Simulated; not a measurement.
# ScSi2, PBEsol with spin-orbit coupling: a self-consistent calculation at fixed positions

Program: an electronic-structure code (development build), plane waves with its own PAW datasets. The cell matches entry 1540310 of the Crystallography Open Database, at 1.040 times its volume per atom.

## Input

Lengths are in Å, energies in eV and positions fractional. Keys for the starting density, mixing and convergence are left out.

```yaml
crystal:
  lattice:
    - [3.71013511, 0.0, 0.0]
    - [-1.85506755, 3.21307629, 0.0]
    - [0.0, 0.0, 3.92998746]
  atoms:
    - { symbol: Sc, position: [0.0, 0.0, 0.0] }
    - { symbol: Si, position: [0.3333, 0.6667, 0.5] }
    - { symbol: Si, position: [0.6666, 0.3333, 0.5] }
kpoints:
  mp_grid: { grid: [6, 6, 5], shift: [0.0, 0.0, 0.5] }
magnetization:
  noncollinear: true
  spin_orbit: true
scf:
  occupations: { method: fermi_dirac, width: 0.0122 }
hamiltonian:
  pseudopotentials: { kind: paw_fr }
  xc: pbesol
basis:
  ecutwfc: 420
```

## Result

- Free energy: -3355.2414 eV per cell, -1118.4138 eV per atom (its zero depends on the PAW datasets)
- Energy extrapolated to zero smearing: -3355.2408 eV per cell
- Valence electrons: 19
- k-points at the start of the run: 39
- Spin: spinor wavefunctions, with every site's spin moment under 0.01 μB

Electrons near each atom are the smooth valence density's integral over a sphere (radii in Å: Sc 1.40, Si 1.40). The spheres may overlap, only waves up to 11 Å⁻¹ are summed, and the values aren't ionic charges.

| Atom | Electrons |
|---|---|
| Sc 1 | 9.66 |
| Si 2 | 4.14 |
| Si 3 | 4.14 |

Long-wave Fourier components of the smooth valence density, as its integral over the cell times exp(-iG·r), in electrons:

| h k l | d, Å | Re | Im |
|---|---|---|---|
| 0 0 1 | 3.930 | 3.82 | 0.00 |
| 0 1 0 | 3.213 | 5.37 | 0.00 |
| 1 0 0 | 3.213 | 5.37 | 0.00 |
| 1 -1 0 | 3.213 | 5.37 | 0.00 |
| 0 1 1 | 2.487 | 5.82 | 0.00 |
| 0 1 -1 | 2.487 | 5.82 | 0.00 |
| 1 0 1 | 2.487 | 5.82 | 0.00 |
| 1 0 -1 | 2.487 | 5.82 | 0.00 |
| 1 -1 1 | 2.487 | 5.82 | 0.00 |
| 1 -1 -1 | 2.487 | 5.82 | 0.00 |
| 0 0 2 | 1.965 | 4.04 | 0.00 |
| 1 1 0 | 1.855 | 3.45 | 0.00 |
| 1 -2 0 | 1.855 | 3.45 | 0.00 |
| 2 -1 0 | 1.855 | 3.45 | 0.00 |

This state isn't known to be the ground state.
